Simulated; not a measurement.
# Ir3B2, r2SCAN: a self-consistent calculation at fixed positions

Program: an electronic-structure code (development build), plane waves with its own PAW datasets. The cell is a crystal's, with a point defect. It was generated, and needn't be a real material.

## Input

Lengths are in Å, energies in eV and positions fractional. Keys for the starting density, mixing and convergence are left out.

```yaml
crystal:
  lattice:
    - [5.636421, -0.022989, -0.067355]
    - [-2.83812, 4.929908, -0.034417]
    - [-0.037863, -0.044201, 3.183563]
  atoms:
    - { symbol: Ir, position: [0.494237, 0.964708, 0.436498] }
    - { symbol: Ir, position: [0.503784, 0.489209, 0.479305] }
    - { symbol: Ir, position: [0.980483, 0.499752, 0.537792] }
    - { symbol: B, position: [0.370221, 0.682101, 0.045406] }
    - { symbol: B, position: [0.625391, 0.331757, 0.955276] }
kpoints:
  mp_grid: { grid: [4, 4, 6], shift: [0.5, 0.0, 0.0] }
magnetization:
  spin_polarized: false
scf:
  occupations: { method: fermi_dirac }
  lower_state_search: "off"
hamiltonian:
  pseudopotentials: { kind: paw }
  xc: r2scan
basis:
  ecutwfc: 500
```

## Result

- Free energy: -36155.8218 eV per cell, -7231.1644 eV per atom (its zero depends on the PAW datasets)
- Energy extrapolated to zero smearing: -36155.7537 eV per cell
- Valence electrons: 57
- k-points at the start of the run: 48
- Spin: not polarised

Electrons near each atom are the smooth valence density's integral over a sphere (radii in Å: Ir 1.40, B 1.15). The spheres may overlap, only waves up to 11 Å⁻¹ are summed, and the values aren't ionic charges.

| Atom | Electrons |
|---|---|
| Ir 1 | 16.12 |
| Ir 2 | 16.17 |
| Ir 3 | 15.80 |
| B 4 | 3.26 |
| B 5 | 2.97 |

Long-wave Fourier components of the smooth valence density, as its integral over the cell times exp(-iG·r), in electrons:

| h k l | d, Å | Re | Im |
|---|---|---|---|
| 0 1 0 | 4.917 | -15.9 | 2.17 |
| 1 -1 0 | 4.907 | -14.7 | -0.46 |
| 1 0 0 | 4.871 | -16.6 | 1.46 |
| 0 0 1 | 3.182 | -27.4 | -3.06 |
| 1 -2 0 | 2.844 | -6.30 | 6.73 |
| 1 1 0 | 2.823 | -6.75 | -3.41 |
| 2 -1 0 | 2.817 | -7.02 | -2.37 |
| 1 0 -1 | 2.707 | 7.82 | -7.81 |
| 0 1 -1 | 2.706 | 7.18 | 3.23 |
| 1 -1 -1 | 2.678 | 5.67 | 0.06 |
| 1 -1 1 | 2.661 | 8.41 | 0.58 |
| 0 1 1 | 2.638 | 9.58 | -5.41 |
| 1 0 1 | 2.623 | 5.93 | 5.56 |
| 0 2 0 | 2.458 | 21.7 | 4.77 |

This state isn't known to be the ground state.
